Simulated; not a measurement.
# IrV, PBE: a self-consistent calculation at fixed positions

Program: an electronic-structure code (development build), plane waves with its own PAW datasets. The cell is a known structure type with other elements put in, at an estimated volume. It was generated, and needn't be a real material.

## Input

Lengths are in Å, energies in eV and positions fractional. Keys for the starting density, mixing and convergence are left out.

```yaml
crystal:
  lattice:
    - [3.068734, 0.0, 0.0]
    - [0.0, 3.068734, 0.0]
    - [0.0, 0.0, 3.068734]
  atoms:
    - { symbol: Ir, position: [0.0, 0.0, 0.0] }
    - { symbol: V, position: [0.5, 0.5, 0.5] }
kpoints:
  mp_grid: { grid: [6, 6, 6], shift: [0.5, 0.5, 0.5] }
magnetization:
  spin_polarized: false
scf:
  occupations: { method: cold, width: 0.0226 }
  lower_state_search: "off"
hamiltonian:
  pseudopotentials: { kind: paw }
  xc: pbe
basis:
  ecutwfc: 420
```

## Result

- Free energy: -14848.0537 eV per cell, -7424.0269 eV per atom (its zero depends on the PAW datasets)
- Energy extrapolated to zero smearing: -14848.0534 eV per cell
- Valence electrons: 30
- k-points at the start of the run: 10
- Spin: not polarised

Electrons near each atom are the smooth valence density's integral over a sphere (radii in Å: Ir 1.40, V 1.40). The spheres may overlap, only waves up to 11 Å⁻¹ are summed, and the values aren't ionic charges.

| Atom | Electrons |
|---|---|
| Ir 1 | 16.07 |
| V 2 | 12.42 |

Long-wave Fourier components of the smooth valence density, as the integral over the cell of the density times exp(-iG·r), in electrons:

| h k l | d, Å | Re | Im |
|---|---|---|---|
| 0 0 1 | 3.069 | 1.69 | 0.00 |
| 0 1 0 | 3.069 | 1.69 | 0.00 |
| 1 0 0 | 3.069 | 1.69 | 0.00 |
| 0 1 1 | 2.170 | 12.7 | 0.00 |
| 0 1 -1 | 2.170 | 12.7 | 0.00 |
| 1 0 1 | 2.170 | 12.7 | 0.00 |
| 1 0 -1 | 2.170 | 12.7 | 0.00 |
| 1 1 0 | 2.170 | 12.7 | 0.00 |
| 1 -1 0 | 2.170 | 12.7 | 0.00 |
| 1 1 1 | 1.772 | -0.45 | 0.00 |
| 1 1 -1 | 1.772 | -0.45 | 0.00 |
| 1 -1 1 | 1.772 | -0.45 | 0.00 |
| 1 -1 -1 | 1.772 | -0.45 | 0.00 |
| 0 0 2 | 1.534 | 6.95 | 0.00 |

This state isn't known to be the ground state.
